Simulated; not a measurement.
# NaCa15O16, PBE: a self-consistent calculation at fixed positions

Program: an electronic-structure code (development build), plane waves with its own PAW datasets. The cell is a crystal's, with a point defect. It was generated, and needn't be a real material.

## Input

Lengths are in Å, energies in eV and positions fractional. Keys for the starting density, mixing and convergence are left out.

```yaml
crystal:
  lattice:
    - [-4.84197408, 4.84197408, 4.84197408]
    - [4.84197408, -4.84197408, 4.84197408]
    - [4.84197408, 4.84197408, -4.84197408]
  atoms:
    - { symbol: Na, position: [0.0, 0.0, 0.0] }
    - { symbol: Ca, position: [0.0, 0.25, 0.75] }
    - { symbol: Ca, position: [0.0, 0.5, 0.5] }
    - { symbol: Ca, position: [0.0, 0.75, 0.25] }
    - { symbol: Ca, position: [0.25, 0.0, 0.75] }
    - { symbol: Ca, position: [0.25, 0.25, 0.5] }
    - { symbol: Ca, position: [0.25, 0.5, 0.25] }
    - { symbol: Ca, position: [0.25, 0.75, 0.0] }
    - { symbol: Ca, position: [0.5, 0.0, 0.5] }
    - { symbol: Ca, position: [0.5, 0.25, 0.25] }
    - { symbol: Ca, position: [0.5, 0.5, 0.0] }
    - { symbol: Ca, position: [0.5, 0.75, 0.75] }
    - { symbol: Ca, position: [0.75, 0.0, 0.25] }
    - { symbol: Ca, position: [0.75, 0.25, 0.0] }
    - { symbol: Ca, position: [0.75, 0.5, 0.75] }
    - { symbol: Ca, position: [0.75, 0.75, 0.5] }
    - { symbol: O, position: [0.5, 0.5, 0.5] }
    - { symbol: O, position: [0.5, 0.75, 0.25] }
    - { symbol: O, position: [0.5, 0.0, 0.0] }
    - { symbol: O, position: [0.5, 0.25, 0.75] }
    - { symbol: O, position: [0.75, 0.5, 0.25] }
    - { symbol: O, position: [0.752643066, 0.752643066, 0.0], spin: 0.1667 }
    - { symbol: O, position: [0.752643066, 0.0, 0.752643066], spin: 0.1667 }
    - { symbol: O, position: [0.75, 0.25, 0.5] }
    - { symbol: O, position: [0.0, 0.5, 0.0] }
    - { symbol: O, position: [0.0, 0.752643066, 0.752643066], spin: 0.1667 }
    - { symbol: O, position: [0.0, 0.0, 0.5] }
    - { symbol: O, position: [0.0, 0.247356934, 0.247356934], spin: 0.1667 }
    - { symbol: O, position: [0.25, 0.5, 0.75] }
    - { symbol: O, position: [0.25, 0.75, 0.5] }
    - { symbol: O, position: [0.247356934, 0.0, 0.247356934], spin: 0.1667 }
    - { symbol: O, position: [0.247356934, 0.247356934, 0.0], spin: 0.1667 }
kpoints:
  mp_grid: { grid: [3, 3, 3], shift: [0.0, 0.0, 0.0] }
magnetization:
  spin_polarized: true
scf:
  occupations: { method: gaussian, width: 0.0239 }
hamiltonian:
  pseudopotentials: { kind: paw }
  xc: pbe
basis:
  ecutwfc: 420
```

## Result

- Free energy: -37868.3720 eV per cell, -1183.3866 eV per atom (its zero depends on the PAW datasets)
- Energy extrapolated to zero smearing: -37868.3684 eV per cell
- Valence electrons: 255
- k-points at the start of the run: 4
- Spin: collinear

Electrons near each atom are the smooth valence density's integral over a sphere (radii in Å: Na 1.40, Ca 1.40, O 0.95). The spheres may overlap, only waves up to 11 Å⁻¹ are summed, and the values aren't ionic charges. The spin moments are the program's own, from other spheres that don't overlap.

| Atom | Electrons | Spin moment, μB |
|---|---|---|
| Na 1 | 8.50 | 0.00 |
| Ca 2 | 8.63 | 0.00 |
| Ca 3 | 8.63 | 0.00 |
| Ca 4 | 8.63 | 0.00 |
| Ca 5 | 8.63 | 0.00 |
| Ca 6 | 8.63 | 0.00 |
| Ca 7 | 8.63 | 0.00 |
| Ca 8 | 8.63 | 0.00 |
| Ca 9 | 8.63 | 0.00 |
| Ca 10 | 8.63 | 0.00 |
| Ca 11 | 8.63 | 0.00 |
| Ca 12 | 8.63 | 0.00 |
| Ca 13 | 8.63 | 0.00 |
| Ca 14 | 8.63 | 0.00 |
| Ca 15 | 8.63 | 0.00 |
| Ca 16 | 8.63 | 0.00 |
| O 17 | 5.65 | 0.01 |
| O 18 | 5.65 | 0.03 |
| O 19 | 5.65 | 0.01 |
| O 20 | 5.65 | 0.03 |
| O 21 | 5.65 | 0.03 |
| O 22 | 5.62 | 0.09 |
| O 23 | 5.62 | 0.09 |
| O 24 | 5.65 | 0.03 |
| O 25 | 5.65 | 0.01 |
| O 26 | 5.62 | 0.09 |
| O 27 | 5.65 | 0.01 |
| O 28 | 5.62 | 0.09 |
| O 29 | 5.65 | 0.03 |
| O 30 | 5.65 | 0.03 |
| O 31 | 5.62 | 0.09 |
| O 32 | 5.62 | 0.09 |

Long-wave Fourier components of the smooth valence density, as its integral over the cell times exp(-iG·r), in electrons:

| h k l | d, Å | Re | Im |
|---|---|---|---|
| 0 0 1 | 6.848 | 0.12 | 0.00 |
| 0 1 0 | 6.848 | 0.12 | 0.00 |
| 0 1 -1 | 6.848 | 0.12 | 0.00 |
| 1 0 0 | 6.848 | 0.12 | 0.00 |
| 1 0 -1 | 6.848 | 0.12 | 0.00 |
| 1 -1 0 | 6.848 | 0.12 | 0.00 |
| 1 1 -1 | 4.842 | 0.17 | 0.00 |
| 1 -1 1 | 4.842 | 0.17 | 0.00 |
| 1 -1 -1 | 4.842 | 0.17 | 0.00 |
| 0 1 1 | 3.954 | 0.86 | 0.00 |
| 0 1 -2 | 3.954 | 0.86 | 0.00 |
| 0 2 -1 | 3.954 | 0.86 | 0.00 |
| 1 0 1 | 3.954 | 0.86 | 0.00 |
| 1 0 -2 | 3.954 | 0.86 | 0.00 |

This state isn't known to be the ground state.
